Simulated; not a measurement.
# Cl8Cs2Au2, r2SCAN: a self-consistent calculation at fixed positions

Program: an electronic-structure code (development build), plane waves with its own PAW datasets. The cell is a known structure type with other elements put in, at an estimated volume. It was generated, and needn't be a real material.

## Input

Lengths are in Å, energies in eV and positions fractional. Keys for the starting density, mixing and convergence are left out.

```yaml
crystal:
  lattice:
    - [0.0, 6.026328, 0.0]
    - [1.374017, -3.013164, 6.238026]
    - [9.965598, 0.0, 0.0]
  atoms:
    - { symbol: Cl, position: [0.313, 0.0374, 0.1446] }
    - { symbol: Cl, position: [0.7756, 0.9626, 0.3554] }
    - { symbol: Cl, position: [0.687, 0.9626, 0.8554] }
    - { symbol: Cl, position: [0.2244, 0.0374, 0.6446] }
    - { symbol: Cs, position: [0.7263, 0.5, 0.75] }
    - { symbol: Cs, position: [0.2737, 0.5, 0.25] }
    - { symbol: Cl, position: [0.1645, 0.371, 0.9306] }
    - { symbol: Cl, position: [0.2935, 0.629, 0.5694] }
    - { symbol: Cl, position: [0.8355, 0.629, 0.0694] }
    - { symbol: Cl, position: [0.7065, 0.371, 0.4306] }
    - { symbol: Au, position: [0.0, 0.0, 0.0] }
    - { symbol: Au, position: [0.5, 0.0, 0.5] }
kpoints:
  mp_grid: { grid: [4, 3, 2], shift: [0.0, 0.0, 0.5] }
magnetization:
  spin_polarized: false
scf:
  occupations: { method: fermi_dirac, width: 0.0758 }
  lower_state_search: "off"
hamiltonian:
  pseudopotentials: { kind: paw }
  xc: r2scan
basis:
  ecutwfc: 500
```

## Result

- Free energy: -46380.9071 eV per cell, -3865.0756 eV per atom (its zero depends on the PAW datasets)
- Energy extrapolated to zero smearing: -46380.9071 eV per cell
- Valence electrons: 112
- k-points at the start of the run: 12
- Spin: not polarised

Electrons near each atom are the smooth valence density's integral over a sphere (radii in Å: Cl 1.28, Cs 1.40, Au 1.40). The spheres may overlap, only waves up to 11 Å⁻¹ are summed, and the values aren't ionic charges.

| Atom | Electrons |
|---|---|
| Cl 1 | 6.20 |
| Cl 2 | 6.20 |
| Cl 3 | 6.20 |
| Cl 4 | 6.20 |
| Cs 5 | 6.69 |
| Cs 6 | 6.69 |
| Cl 7 | 6.22 |
| Cl 8 | 6.22 |
| Cl 9 | 6.22 |
| Cl 10 | 6.22 |
| Au 11 | 17.91 |
| Au 12 | 17.91 |

Long-wave Fourier components of the smooth valence density, as its integral over the cell times exp(-iG·r), in electrons:

| h k l | d, Å | Re | Im |
|---|---|---|---|
| 0 1 0 | 6.238 | 26.7 | 0.00 |
| 1 0 0 | 5.426 | -1.66 | 0.00 |
| 1 -1 0 | 5.426 | 1.66 | 0.00 |
| 1 0 1 | 4.940 | 32.5 | 0.00 |
| 1 -1 -1 | 4.940 | 32.5 | 0.00 |
| 0 0 2 | 4.866 | 28.2 | 0.00 |
| 1 0 -1 | 4.561 | 35.9 | 0.00 |
| 1 -1 1 | 4.561 | 35.9 | 0.00 |
| 0 1 2 | 4.313 | 32.4 | 0.00 |
| 1 0 2 | 3.804 | -14.5 | 0.00 |
| 1 -1 -2 | 3.804 | 14.5 | 0.00 |
| 0 1 -2 | 3.490 | 16.8 | 0.00 |
| 1 0 -2 | 3.465 | 19.0 | 0.00 |
| 1 -1 2 | 3.465 | -19.0 | 0.00 |

This state isn't known to be the ground state.
